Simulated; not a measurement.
# ErNaRb2F6, r2SCAN: a self-consistent calculation at fixed positions

Program: an electronic-structure code (development build), plane waves with its own PAW datasets. The cell is a known structure type with other elements put in, at an estimated volume. It was generated, and needn't be a real material.

## Input

Lengths are in Å, energies in eV and positions fractional. Keys for the starting density, mixing and convergence are left out.

```yaml
crystal:
  lattice:
    - [0.0, 4.55460868, 4.55460868]
    - [4.55460868, 0.0, 4.55460868]
    - [4.55460868, 4.55460868, 0.0]
  atoms:
    - { symbol: Er, position: [0.0, 0.0, 0.0], spin: 3.0 }
    - { symbol: Na, position: [0.5, 0.5, 0.5] }
    - { symbol: Rb, position: [0.25, 0.25, 0.25] }
    - { symbol: Rb, position: [0.75, 0.75, 0.75] }
    - { symbol: F, position: [0.753589294, 0.246410706, 0.246410706] }
    - { symbol: F, position: [0.246410706, 0.753589294, 0.753589294] }
    - { symbol: F, position: [0.246410706, 0.753589294, 0.246410706] }
    - { symbol: F, position: [0.753589294, 0.246410706, 0.753589294] }
    - { symbol: F, position: [0.246410706, 0.246410706, 0.753589294] }
    - { symbol: F, position: [0.753589294, 0.753589294, 0.246410706] }
kpoints:
  mp_grid: { grid: [4, 4, 4], shift: [0.0, 0.0, 0.0] }
magnetization:
  spin_polarized: true
scf:
  occupations: { method: fermi_dirac, width: 0.0246 }
hamiltonian:
  pseudopotentials: { kind: paw }
  xc: r2scan
basis:
  ecutwfc: 500
```

## Result

- Free energy: -25020.5616 eV per cell, -2502.0562 eV per atom (its zero depends on the PAW datasets)
- Energy extrapolated to zero smearing: -25020.5616 eV per cell
- Valence electrons: 91
- k-points at the start of the run: 36 (the crystal's symmetry wasn't imposed)
- Spin: collinear
- Total spin moment of the cell: about 3.0 μB

Electrons near each atom are the smooth valence density's integral over a sphere (radii in Å: Er 1.40, Na 1.40, Rb 1.40, F 0.96). The spheres may overlap, only waves up to 11 Å⁻¹ are summed, and the values aren't ionic charges. The spin moments are the program's own, from other spheres that don't overlap.

| Atom | Electrons | Spin moment, μB |
|---|---|---|
| Er 1 | 19.80 | 2.96 |
| Na 2 | 8.38 | 0.00 |
| Rb 3 | 7.44 | 0.00 |
| Rb 4 | 7.44 | 0.00 |
| F 5 | 6.72 | 0.00 |
| F 6 | 6.72 | 0.00 |
| F 7 | 6.72 | 0.00 |
| F 8 | 6.72 | 0.00 |
| F 9 | 6.72 | 0.00 |
| F 10 | 6.72 | 0.00 |

Long-wave Fourier components of the smooth valence density, as its integral over the cell times exp(-iG·r), in electrons:

| h k l | d, Å | Re | Im |
|---|---|---|---|
| 0 0 1 | 5.259 | 11.4 | 0.00 |
| 0 1 0 | 5.259 | 11.4 | 0.00 |
| 1 0 0 | 5.259 | 11.4 | 0.00 |
| 1 1 1 | 5.259 | 11.4 | 0.00 |
| 0 1 1 | 4.555 | 25.9 | 0.00 |
| 1 0 1 | 4.555 | 25.9 | 0.00 |
| 1 1 0 | 4.555 | 25.9 | 0.00 |
| 1 2 1 | 3.221 | 19.4 | 0.00 |
| 2 1 1 | 3.221 | 19.4 | 0.00 |
| 0 1 -1 | 3.221 | 19.4 | 0.00 |
| 1 0 -1 | 3.221 | 19.4 | 0.00 |
| 1 1 2 | 3.221 | 19.4 | 0.00 |
| 1 -1 0 | 3.221 | 19.4 | 0.00 |
| 0 2 1 | 2.747 | 6.89 | 0.00 |

This state isn't known to be the ground state. An open f shell has many self-consistent states, and a run often ends in a higher one.
